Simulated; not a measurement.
# Pt8Pb2Sn2Ag4, a composed functional: a self-consistent calculation at fixed positions

Program: an electronic-structure code (development build), plane waves with its own PAW datasets. The cell is a known structure type with other elements put in, at an estimated volume. It was generated, and needn't be a real material.

## Input

Lengths are in Å, energies in eV and positions fractional. Keys for the starting density, mixing and convergence are left out.

```yaml
crystal:
  lattice:
    - [7.815747, 0.0, 0.0]
    - [0.0, 6.780237, 0.0]
    - [0.0, 0.0, 6.457021]
  atoms:
    - { symbol: Pt, position: [0.0, 0.637, 0.148] }
    - { symbol: Pt, position: [0.5, 0.363, 0.648] }
    - { symbol: Pb, position: [0.0, 0.6398, 0.53] }
    - { symbol: Pb, position: [0.5, 0.3602, 0.03] }
    - { symbol: Pt, position: [0.256, 0.178, 0.13] }
    - { symbol: Pt, position: [0.244, 0.822, 0.63] }
    - { symbol: Pt, position: [0.744, 0.178, 0.13] }
    - { symbol: Pt, position: [0.756, 0.822, 0.63] }
    - { symbol: Sn, position: [0.0, 0.339, 0.03] }
    - { symbol: Sn, position: [0.5, 0.661, 0.53] }
    - { symbol: Ag, position: [0.2505, 0.1579, 0.502] }
    - { symbol: Ag, position: [0.2495, 0.8421, 0.002] }
    - { symbol: Ag, position: [0.7495, 0.1579, 0.502] }
    - { symbol: Ag, position: [0.7505, 0.8421, 0.002] }
    - { symbol: Pt, position: [0.0, 0.32, 0.663] }
    - { symbol: Pt, position: [0.5, 0.68, 0.163] }
kpoints:
  mp_grid: { grid: [3, 3, 3], shift: [0.5, 0.0, 0.5] }
magnetization:
  spin_polarized: false
scf:
  occupations: { method: fermi_dirac }
  lower_state_search: "off"
hamiltonian:
  pseudopotentials: { kind: paw }
  xc: { exchange: { b88: 0.23, slater: 0.77 }, correlation: lyp }
basis:
  ecutwfc: 420
```

## Result

- Free energy: -162569.6437 eV per cell, -10160.6027 eV per atom (its zero depends on the PAW datasets)
- Energy extrapolated to zero smearing: -162569.5113 eV per cell
- Valence electrons: 276
- k-points at the start of the run: 8
- Spin: not polarised

Electrons near each atom are the smooth valence density's integral over a sphere (radii in Å: Pt 1.40, Pb 1.40, Sn 1.40, Ag 1.40). The spheres may overlap, only waves up to 11 Å⁻¹ are summed, and the values aren't ionic charges.

| Atom | Electrons |
|---|---|
| Pt 1 | 17.41 |
| Pt 2 | 17.41 |
| Pb 3 | 12.83 |
| Pb 4 | 12.83 |
| Pt 5 | 17.40 |
| Pt 6 | 17.40 |
| Pt 7 | 17.40 |
| Pt 8 | 17.40 |
| Sn 9 | 13.32 |
| Sn 10 | 13.32 |
| Ag 11 | 18.45 |
| Ag 12 | 18.45 |
| Ag 13 | 18.45 |
| Ag 14 | 18.45 |
| Pt 15 | 17.37 |
| Pt 16 | 17.37 |

Long-wave Fourier components of the smooth valence density, as its integral over the cell times exp(-iG·r), in electrons:

| h k l | d, Å | Re | Im |
|---|---|---|---|
| 0 1 0 | 6.780 | 2.81 | 0.00 |
| 1 1 0 | 5.122 | 0.00 | -4.46 |
| 1 -1 0 | 5.122 | 0.00 | 4.46 |
| 1 0 1 | 4.978 | 1.69 | 3.05 |
| 1 0 -1 | 4.978 | 1.69 | -3.05 |
| 0 1 1 | 4.676 | -3.74 | 10.1 |
| 0 1 -1 | 4.676 | 3.74 | 10.1 |
| 1 1 1 | 4.013 | -3.53 | 4.61 |
| 1 1 -1 | 4.013 | -3.53 | -4.61 |
| 1 -1 1 | 4.013 | -3.53 | 4.61 |
| 1 -1 -1 | 4.013 | -3.53 | -4.61 |
| 2 0 0 | 3.908 | -20.4 | 0.00 |
| 0 2 0 | 3.390 | -81.3 | 0.00 |
| 2 1 0 | 3.386 | -96.8 | 0.00 |

This state isn't known to be the ground state.
